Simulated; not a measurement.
# SnCuCa, HSE06: a self-consistent calculation at fixed positions

Program: an electronic-structure code (development build), plane waves with its own PAW datasets. The cell is a known structure type with other elements put in, at an estimated volume. It was generated, and needn't be a real material.

## Input

Lengths are in Å, energies in eV and positions fractional. Keys for the starting density, mixing and convergence are left out.

```yaml
crystal:
  lattice:
    - [0.0, 3.30199831, 3.30199831]
    - [3.30199831, 0.0, 3.30199831]
    - [3.30199831, 3.30199831, 0.0]
  atoms:
    - { symbol: Sn, position: [0.25, 0.25, 0.25] }
    - { symbol: Cu, position: [0.5, 0.5, 0.5], spin: 1.0 }
    - { symbol: Ca, position: [0.0, 0.0, 0.0] }
kpoints:
  mp_grid: { grid: [3, 3, 3], shift: [0, 0, 0] }
magnetization:
  spin_polarized: true
scf:
  occupations: { method: fermi_dirac, width: 0.0508 }
hamiltonian:
  pseudopotentials: { kind: paw }
  xc: hse06
basis:
  ecutwfc: 420
```

## Result

The hybrid ran on the mesh above. Its free energy and density were then corrected to a 5×5×5 mesh, by adding the change that a PBE run showed between the two meshes.

- Free energy: -14470.1408 eV per cell, -4823.3803 eV per atom (its zero depends on the PAW datasets)
- Valence electrons: 43
- k-points at the start of the run: 4
- Spin: collinear
- Total spin moment of the cell: about -0.4 μB

Electrons near each atom are the smooth valence density's integral over a sphere (radii in Å: Sn 1.40, Cu 1.40, Ca 1.40). The spheres may overlap, only waves up to 11 Å⁻¹ are summed, and the values aren't ionic charges. The spin moments are the program's own, from other spheres that don't overlap.

| Atom | Electrons | Spin moment, μB |
|---|---|---|
| Sn 1 | 12.40 | -0.12 |
| Cu 2 | 18.35 | -0.05 |
| Ca 3 | 8.50 | -0.06 |

Long-wave Fourier components of the smooth valence density, as the integral over the cell of the density times exp(-iG·r), in electrons:

| h k l | d, Å | Re | Im |
|---|---|---|---|
| 0 0 1 | 3.813 | -9.39 | -9.78 |
| 0 1 0 | 3.813 | -9.39 | -9.78 |
| 1 0 0 | 3.813 | -9.39 | -9.78 |
| 1 1 1 | 3.813 | -9.39 | 9.78 |
| 0 1 1 | 3.302 | 12.4 | 0.00 |
| 1 0 1 | 3.302 | 12.4 | 0.00 |
| 1 1 0 | 3.302 | 12.4 | 0.00 |
| 0 1 -1 | 2.335 | 23.4 | 0.00 |
| 1 0 -1 | 2.335 | 23.4 | 0.00 |
| 1 1 2 | 2.335 | 23.4 | 0.00 |
| 1 2 1 | 2.335 | 23.4 | 0.00 |
| 1 -1 0 | 2.335 | 23.4 | 0.00 |
| 2 1 1 | 2.335 | 23.4 | 0.00 |
| 1 1 -1 | 1.991 | -7.79 | -5.11 |

This state isn't known to be the ground state. The atoms' spin moments are those before the correction to the finer mesh.
